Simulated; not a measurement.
# Os2B4, PBE: a self-consistent calculation at fixed positions

Program: an electronic-structure code (development build), plane waves with its own PAW datasets. The cell is strained, with displaced atoms. It was generated, and needn't be a real material.

## Input

Lengths are in Å, energies in eV and positions fractional. Keys for the starting density, mixing and convergence are left out.

```yaml
crystal:
  lattice:
    - [4.748269, -0.004785, 0.03748]
    - [-0.002934, 2.856919, 0.008492]
    - [0.032775, 0.012112, 4.209527]
  atoms:
    - { symbol: Os, position: [0.243865, 0.178318, 0.13156] }
    - { symbol: Os, position: [0.75092, 0.82902, 0.843403] }
    - { symbol: B, position: [0.024706, 0.19826, 0.647744] }
    - { symbol: B, position: [0.448884, 0.202329, 0.580794] }
    - { symbol: B, position: [0.507939, 0.687912, 0.386726] }
    - { symbol: B, position: [0.903656, 0.77911, 0.358249] }
kpoints:
  mp_grid: { grid: [4, 6, 4], shift: [0.0, 0.0, 0.0] }
magnetization:
  spin_polarized: false
scf:
  occupations: { method: fermi_dirac }
  lower_state_search: "off"
hamiltonian:
  pseudopotentials: { kind: paw }
  xc: pbe
basis:
  ecutwfc: 420
```

## Result

- Free energy: -23391.8896 eV per cell, -3898.6483 eV per atom (its zero depends on the PAW datasets)
- Energy extrapolated to zero smearing: -23391.8667 eV per cell
- Valence electrons: 44
- k-points at the start of the run: 52
- Spin: not polarised

Electrons near each atom are the smooth valence density's integral over a sphere (radii in Å: Os 1.40, B 1.15). The spheres may overlap, only waves up to 11 Å⁻¹ are summed, and the values aren't ionic charges.

| Atom | Electrons |
|---|---|
| Os 1 | 15.22 |
| Os 2 | 15.47 |
| B 3 | 3.50 |
| B 4 | 3.52 |
| B 5 | 3.55 |
| B 6 | 3.18 |

Long-wave Fourier components of the smooth valence density, as the integral over the cell of the density times exp(-iG·r), in electrons:

| h k l | d, Å | Re | Im |
|---|---|---|---|
| 1 0 0 | 4.748 | 0.23 | 0.32 |
| 0 0 1 | 4.209 | 8.74 | 0.86 |
| 1 0 1 | 3.174 | -12.9 | -0.89 |
| 1 0 -1 | 3.125 | 14.8 | -1.53 |
| 0 1 0 | 2.857 | 8.46 | -0.17 |
| 1 -1 0 | 2.450 | 14.3 | 0.62 |
| 1 1 0 | 2.446 | -12.7 | -0.06 |
| 2 0 0 | 2.374 | -10.8 | 0.64 |
| 0 1 1 | 2.370 | -3.69 | 0.25 |
| 0 1 -1 | 2.357 | 10.7 | -1.77 |
| 1 1 1 | 2.127 | -9.89 | -0.76 |
| 1 -1 1 | 2.120 | 1.45 | 0.06 |
| 1 -1 -1 | 2.115 | 9.48 | -0.06 |
| 0 0 2 | 2.104 | -2.73 | -0.34 |

This state isn't known to be the ground state.
